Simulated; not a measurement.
# VCo, r2SCAN: a self-consistent calculation at fixed positions

Program: an electronic-structure code (development build), plane waves with its own PAW datasets. The cell is a known structure type with other elements put in, then strained and with its atoms displaced. It was generated, and needn't be a real material.

## Input

Lengths are in Å, energies in eV and positions fractional. Keys for the starting density, mixing and convergence are left out.

```yaml
crystal:
  lattice:
    - [2.912815, -0.000882, -0.00022]
    - [-0.000882, 2.91333, -0.001265]
    - [-0.00022, -0.001265, 2.913965]
  atoms:
    - { symbol: V, position: [0.475005, 0.550678, 0.494306] }
    - { symbol: Co, position: [0.966248, 0.034392, 0.067806] }
kpoints:
  mp_grid: { grid: [6, 6, 6], shift: [0.5, 0.5, 0.5] }
magnetization:
  spin_polarized: false
scf:
  occupations: { method: fermi_dirac }
  lower_state_search: "off"
hamiltonian:
  pseudopotentials: { kind: paw }
  xc: r2scan
basis:
  ecutwfc: 500
```

## Result

- Free energy: -8048.2938 eV per cell, -4024.1469 eV per atom (its zero depends on the PAW datasets)
- Energy extrapolated to zero smearing: -8048.2210 eV per cell
- Valence electrons: 30
- k-points at the start of the run: 108
- Spin: not polarised

Electrons near each atom are the smooth valence density's integral over a sphere (radii in Å: V 1.40, Co 1.39). The spheres may overlap, only waves up to 11 Å⁻¹ are summed, and the values aren't ionic charges.

| Atom | Electrons |
|---|---|
| V 1 | 12.44 |
| Co 2 | 17.09 |

Long-wave Fourier components of the smooth valence density, as its integral over the cell times exp(-iG·r), in electrons:

| h k l | d, Å | Re | Im |
|---|---|---|---|
| 0 0 1 | 2.914 | 3.20 | -5.49 |
| 0 1 0 | 2.913 | 4.44 | -0.11 |
| 1 0 0 | 2.913 | 4.13 | 1.35 |
| 0 1 -1 | 2.061 | 15.0 | 0.03 |
| 1 -1 0 | 2.061 | 14.1 | 6.73 |
| 1 0 -1 | 2.060 | 13.6 | 6.53 |
| 1 0 1 | 2.060 | 15.3 | -0.96 |
| 0 1 1 | 2.059 | 13.4 | -7.48 |
| 1 1 0 | 2.059 | 15.5 | -0.97 |
| 1 -1 1 | 1.683 | 4.10 | -2.18 |
| 1 1 -1 | 1.682 | 2.91 | 4.17 |
| 1 -1 -1 | 1.682 | 1.20 | 4.13 |
| 1 1 1 | 1.681 | 2.84 | -2.78 |
| 0 0 2 | 1.457 | 7.97 | -4.88 |

This state isn't known to be the ground state.
